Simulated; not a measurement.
# Mn2, PBE: a self-consistent calculation at fixed positions

Program: an electronic-structure code (development build), plane waves with its own PAW datasets. The cell is a known structure type with other elements put in, at an estimated volume. It was generated, and needn't be a real material.

## Input

Lengths are in Å, energies in eV and positions fractional. Keys for the starting density, mixing and convergence are left out.

```yaml
crystal:
  lattice:
    - [2.66455628, 0.0, 0.0]
    - [0.0, 2.66455628, 0.0]
    - [0.0, 0.0, 3.76825163]
  atoms:
    - { symbol: Mn, position: [0.0, 0.0, 0.0], spin: 3.88, spin_axis: [0.0, 0.0, 1.0] }
    - { symbol: Mn, position: [0.5, 0.5, 0.5], spin: 3.88, spin_axis: [0.86603, 0.0, 0.5] }
kpoints:
  mp_grid: { grid: [7, 7, 5], shift: [0.5, 0.5, 0.0] }
magnetization:
  noncollinear: true
  spin_orbit: false
scf:
  occupations: { method: fermi_dirac, width: 0.1342 }
hamiltonian:
  pseudopotentials: { kind: paw }
  xc: pbe
basis:
  ecutwfc: 420
```

## Result

The moments were held by a constraint that the input above leaves out: spin_locking {"lock_directions": true}.

- Free energy: -7796.9956 eV per cell, -3898.4978 eV per atom (its zero depends on the PAW datasets)
- Energy extrapolated to zero smearing: -7796.8826 eV per cell
- Valence electrons: 30
- k-points at the start of the run: 30
- Spin: spinor wavefunctions
- Total spin moment of the cell: about (1.8, 0.0, 3.1) μB

Electrons near each atom are the smooth valence density's integral over a sphere (radii in Å: Mn 1.40). The spheres may overlap, only waves up to 11 Å⁻¹ are summed, and the values aren't ionic charges. The spin moments are the program's own, under a smooth weight round each atom that overlaps its neighbours', so an atom can show some of a neighbour's spin and they needn't add up to the total.

| Atom | Electrons | Spin moment (x, y, z), μB |
|---|---|---|
| Mn 1 | 14.57 | 0.03, 0.00, 1.93 |
| Mn 2 | 14.57 | 1.66, 0.00, 0.99 |

Long-wave Fourier components of the smooth valence density, as its integral over the cell times exp(-iG·r), in electrons:

| h k l | d, Å | Re | Im |
|---|---|---|---|
| 0 1 1 | 2.176 | 16.1 | 0.00 |
| 0 1 -1 | 2.176 | 16.1 | 0.00 |
| 1 0 1 | 2.176 | 16.1 | 0.00 |
| 1 0 -1 | 2.176 | 16.1 | 0.00 |
| 0 0 2 | 1.884 | 14.0 | 0.00 |
| 1 1 0 | 1.884 | 14.0 | 0.00 |
| 1 -1 0 | 1.884 | 14.0 | 0.00 |
| 1 1 2 | 1.332 | 8.52 | 0.00 |
| 1 1 -2 | 1.332 | 8.52 | 0.00 |
| 1 -1 2 | 1.332 | 8.52 | 0.00 |
| 1 -1 -2 | 1.332 | 8.52 | 0.00 |
| 0 2 0 | 1.332 | 8.50 | 0.00 |
| 2 0 0 | 1.332 | 8.50 | 0.00 |
| 0 1 3 | 1.136 | 5.92 | 0.00 |
